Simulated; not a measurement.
# Li2PbSiS4, r2SCAN: a self-consistent calculation at fixed positions

Program: an electronic-structure code (development build), plane waves with its own PAW datasets. The cell is strained, with displaced atoms. It was generated, and needn't be a real material.

## Input

Lengths are in Å, energies in eV and positions fractional. Keys for the starting density, mixing and convergence are left out.

```yaml
crystal:
  lattice:
    - [-3.173277, 3.348774, 3.88927]
    - [3.343468, -3.367785, 4.047364]
    - [3.183274, 3.377782, -3.905156]
  atoms:
    - { symbol: Li, position: [0.772842, 0.279572, 0.496344] }
    - { symbol: Li, position: [0.278215, 0.74549, 0.478114] }
    - { symbol: Pb, position: [0.495266, 0.507091, 0.004217] }
    - { symbol: Si, position: [0.95126, 0.975915, 0.00572] }
    - { symbol: S, position: [0.327914, 0.374494, 0.414892] }
    - { symbol: S, position: [0.633943, 0.004704, 0.963546] }
    - { symbol: S, position: [0.012875, 0.925483, 0.662344] }
    - { symbol: S, position: [0.062492, 0.627892, 0.998178] }
kpoints:
  mp_grid: { grid: [4, 4, 4], shift: [0.0, 0.5, 0.0] }
magnetization:
  spin_polarized: false
scf:
  occupations: { method: fermi_dirac, width: 0.1063 }
  lower_state_search: "off"
hamiltonian:
  pseudopotentials: { kind: paw }
  xc: r2scan
basis:
  ecutwfc: 500
```

## Result

- Free energy: -16600.1940 eV per cell, -2075.0243 eV per atom (its zero depends on the PAW datasets)
- Energy extrapolated to zero smearing: -16600.1940 eV per cell
- Valence electrons: 48
- k-points at the start of the run: 32
- Spin: not polarised

Electrons near each atom are the smooth valence density's integral over a sphere (radii in Å: Li 1.40, Pb 1.40, Si 1.40, S 1.32). The spheres may overlap, only waves up to 11 Å⁻¹ are summed, and the values aren't ionic charges.

| Atom | Electrons |
|---|---|
| Li 1 | 2.50 |
| Li 2 | 3.03 |
| Pb 3 | 11.75 |
| Si 4 | 3.97 |
| S 5 | 5.29 |
| S 6 | 5.64 |
| S 7 | 5.39 |
| S 8 | 5.35 |

Long-wave Fourier components of the smooth valence density, as its integral over the cell times exp(-iG·r), in electrons:

| h k l | d, Å | Re | Im |
|---|---|---|---|
| 0 1 0 | 5.148 | -6.69 | 2.94 |
| 0 1 -1 | 5.142 | -2.76 | -0.74 |
| 1 0 0 | 5.118 | -4.82 | -2.44 |
| 1 0 -1 | 4.934 | -4.83 | 1.00 |
| 0 0 1 | 4.690 | 10.5 | 1.85 |
| 1 -1 0 | 4.675 | 8.90 | 1.87 |
| 1 1 -1 | 3.966 | 2.28 | 1.60 |
| 1 -1 1 | 3.363 | 5.59 | 1.88 |
| 1 -1 -1 | 3.261 | 2.84 | 1.19 |
| 0 2 -1 | 3.077 | 14.4 | -9.50 |
| 1 1 0 | 3.070 | 11.1 | 7.94 |
| 1 1 -2 | 2.988 | 9.88 | 8.00 |
| 2 0 -1 | 2.974 | 10.8 | -9.16 |
| 1 -2 1 | 2.816 | -4.69 | 5.11 |

This state isn't known to be the ground state.
